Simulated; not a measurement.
# Nd2Cr2As2O2, r2SCAN: a self-consistent calculation at fixed positions

Program: an electronic-structure code (development build), plane waves with its own PAW datasets. The cell is strained, with displaced atoms. It was generated, and needn't be a real material.

## Input

Lengths are in Å, energies in eV and positions fractional. Keys for the starting density, mixing and convergence are left out.

```yaml
crystal:
  lattice:
    - [3.991569, 0.005579, 0.005204]
    - [0.005579, 3.986839, -0.005724]
    - [0.011636, -0.012798, 8.961117]
  atoms:
    - { symbol: Nd, position: [0.244646, 0.223742, 0.136456] }
    - { symbol: Nd, position: [0.763486, 0.802389, 0.865846] }
    - { symbol: Cr, position: [0.746907, 0.222241, 0.529542] }
    - { symbol: Cr, position: [0.212994, 0.769898, 0.515145] }
    - { symbol: As, position: [0.225799, 0.280649, 0.641186] }
    - { symbol: As, position: [0.703725, 0.759686, 0.346896] }
    - { symbol: O, position: [0.748967, 0.233779, 0.004478] }
    - { symbol: O, position: [0.226704, 0.752411, 0.006208] }
kpoints:
  mp_grid: { grid: [5, 5, 2], shift: [0.0, 0.5, 0.5] }
magnetization:
  spin_polarized: false
scf:
  occupations: { method: gaussian, width: 0.0876 }
  lower_state_search: standard
hamiltonian:
  pseudopotentials: { kind: paw }
  xc: r2scan
basis:
  ecutwfc: 500
```

## Result

- Free energy: -32324.0039 eV per cell, -4040.5005 eV per atom (its zero depends on the PAW datasets)
- Energy extrapolated to zero smearing: -32323.9399 eV per cell
- Valence electrons: 98
- k-points at the start of the run: 25
- Spin: not polarised

Electrons near each atom are the smooth valence density's integral over a sphere (radii in Å: Nd 1.40, Cr 1.40, As 1.40, O 0.95). The spheres may overlap, only waves up to 11 Å⁻¹ are summed, and the values aren't ionic charges.

| Atom | Electrons |
|---|---|
| Nd 1 | 11.58 |
| Nd 2 | 11.62 |
| Cr 3 | 13.73 |
| Cr 4 | 13.67 |
| As 5 | 14.77 |
| As 6 | 14.24 |
| O 7 | 5.76 |
| O 8 | 5.74 |

Long-wave Fourier components of the smooth valence density, as the integral over the cell of the density times exp(-iG·r), in electrons:

| h k l | d, Å | Re | Im |
|---|---|---|---|
| 0 0 1 | 8.961 | -15.1 | 2.56 |
| 0 0 2 | 4.481 | 23.5 | -7.58 |
| 1 0 0 | 3.991 | 2.49 | 0.00 |
| 0 1 0 | 3.987 | 6.65 | -0.01 |
| 1 0 1 | 3.650 | 4.26 | 5.34 |
| 0 1 -1 | 3.647 | -6.09 | 1.09 |
| 1 0 -1 | 3.643 | -4.55 | -3.64 |
| 0 1 1 | 3.639 | 8.15 | -0.58 |
| 0 0 3 | 2.987 | 0.01 | 9.05 |
| 1 0 2 | 2.984 | -26.8 | -5.61 |
| 0 1 -2 | 2.983 | 36.0 | -3.38 |
| 1 0 -2 | 2.977 | 33.2 | 2.92 |
| 0 1 2 | 2.974 | -29.9 | 1.88 |
| 1 1 0 | 2.825 | -4.14 | 3.21 |

This state isn't known to be the ground state. Spin polarisation was switched off, and a magnetic state may lie much lower.
